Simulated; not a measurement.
# Mg4W3O16, LDA: a self-consistent calculation at fixed positions

Program: an electronic-structure code (development build), plane waves with its own PAW datasets. The cell is a crystal's, with a point defect. It was generated, and needn't be a real material.

## Input

Lengths are in Å, energies in eV and positions fractional. Keys for the starting density, mixing and convergence are left out.

```yaml
crystal:
  lattice:
    - [9.462409, 0.046462, 0.030723]
    - [0.028122, 5.799963, -0.166928]
    - [-0.064596, -0.145386, 5.235408]
  atoms:
    - { symbol: Mg, position: [0.249081, 0.678053, 0.257234] }
    - { symbol: Mg, position: [0.753849, 0.676992, 0.244064] }
    - { symbol: Mg, position: [0.250516, 0.324271, 0.751946] }
    - { symbol: Mg, position: [0.751821, 0.320205, 0.755069] }
    - { symbol: W, position: [0.004169, 0.178779, 0.243517] }
    - { symbol: W, position: [0.495522, 0.17766, 0.25364] }
    - { symbol: W, position: [0.499386, 0.827206, 0.74796] }
    - { symbol: O, position: [0.108247, 0.105773, 0.929628] }
    - { symbol: O, position: [0.615245, 0.103328, 0.936691] }
    - { symbol: O, position: [0.39004, 0.105903, 0.564228] }
    - { symbol: O, position: [0.889622, 0.102427, 0.559327] }
    - { symbol: O, position: [0.387839, 0.888744, 0.051728] }
    - { symbol: O, position: [0.891166, 0.894651, 0.063425] }
    - { symbol: O, position: [0.112824, 0.891814, 0.437338] }
    - { symbol: O, position: [0.609605, 0.881465, 0.434576] }
    - { symbol: O, position: [0.134571, 0.378498, 0.406756] }
    - { symbol: O, position: [0.625742, 0.381297, 0.407603] }
    - { symbol: O, position: [0.374745, 0.372235, 0.097397] }
    - { symbol: O, position: [0.871537, 0.379669, 0.104998] }
    - { symbol: O, position: [0.371978, 0.619031, 0.598751] }
    - { symbol: O, position: [0.871975, 0.622531, 0.601853] }
    - { symbol: O, position: [0.129738, 0.633032, 0.899036] }
    - { symbol: O, position: [0.626288, 0.622079, 0.898997] }
kpoints:
  mp_grid: { grid: [2, 3, 4], shift: [0.5, 0.5, 0.0] }
magnetization:
  spin_polarized: false
scf:
  occupations: { method: fermi_dirac }
  lower_state_search: "off"
hamiltonian:
  pseudopotentials: { kind: paw }
  xc: lda
basis:
  ecutwfc: 420
```

## Result

- Free energy: -46875.5208 eV per cell, -2038.0661 eV per atom (its zero depends on the PAW datasets)
- Energy extrapolated to zero smearing: -46875.1496 eV per cell
- Valence electrons: 178
- k-points at the start of the run: 12
- Spin: not polarised

Electrons near each atom are the smooth valence density's integral over a sphere (radii in Å: Mg 1.40, W 1.40, O 0.95). The spheres may overlap, only waves up to 11 Å⁻¹ are summed, and the values aren't ionic charges.

| Atom | Electrons |
|---|---|
| Mg 1 | 9.31 |
| Mg 2 | 9.31 |
| Mg 3 | 9.31 |
| Mg 4 | 9.27 |
| W 5 | 12.93 |
| W 6 | 13.02 |
| W 7 | 13.09 |
| O 8 | 5.49 |
| O 9 | 5.66 |
| O 10 | 5.69 |
| O 11 | 5.43 |
| O 12 | 5.69 |
| O 13 | 5.36 |
| O 14 | 5.36 |
| O 15 | 5.66 |
| O 16 | 5.65 |
| O 17 | 5.65 |
| O 18 | 5.70 |
| O 19 | 5.66 |
| O 20 | 5.68 |
| O 21 | 5.22 |
| O 22 | 5.24 |
| O 23 | 5.65 |

Long-wave Fourier components of the smooth valence density, as its integral over the cell times exp(-iG·r), in electrons:

| h k l | d, Å | Re | Im |
|---|---|---|---|
| 1 0 0 | 9.462 | -12.6 | -0.93 |
| 0 1 0 | 5.793 | 2.53 | -9.27 |
| 0 0 1 | 5.229 | 0.02 | -9.75 |
| 1 1 0 | 4.961 | -4.61 | -9.24 |
| 1 -1 0 | 4.920 | -3.82 | 8.74 |
| 2 0 0 | 4.731 | 3.15 | 0.56 |
| 1 0 -1 | 4.594 | 0.84 | 11.3 |
| 1 0 1 | 4.560 | 0.75 | -9.09 |
| 0 1 -1 | 3.995 | 3.81 | 2.81 |
| 0 1 1 | 3.777 | -1.76 | -3.50 |
| 1 1 -1 | 3.698 | -7.28 | 2.36 |
| 2 1 0 | 3.681 | 32.0 | -7.73 |
| 1 -1 1 | 3.664 | -8.05 | -4.69 |
| 2 -1 0 | 3.648 | 30.5 | 7.37 |

This state isn't known to be the ground state.
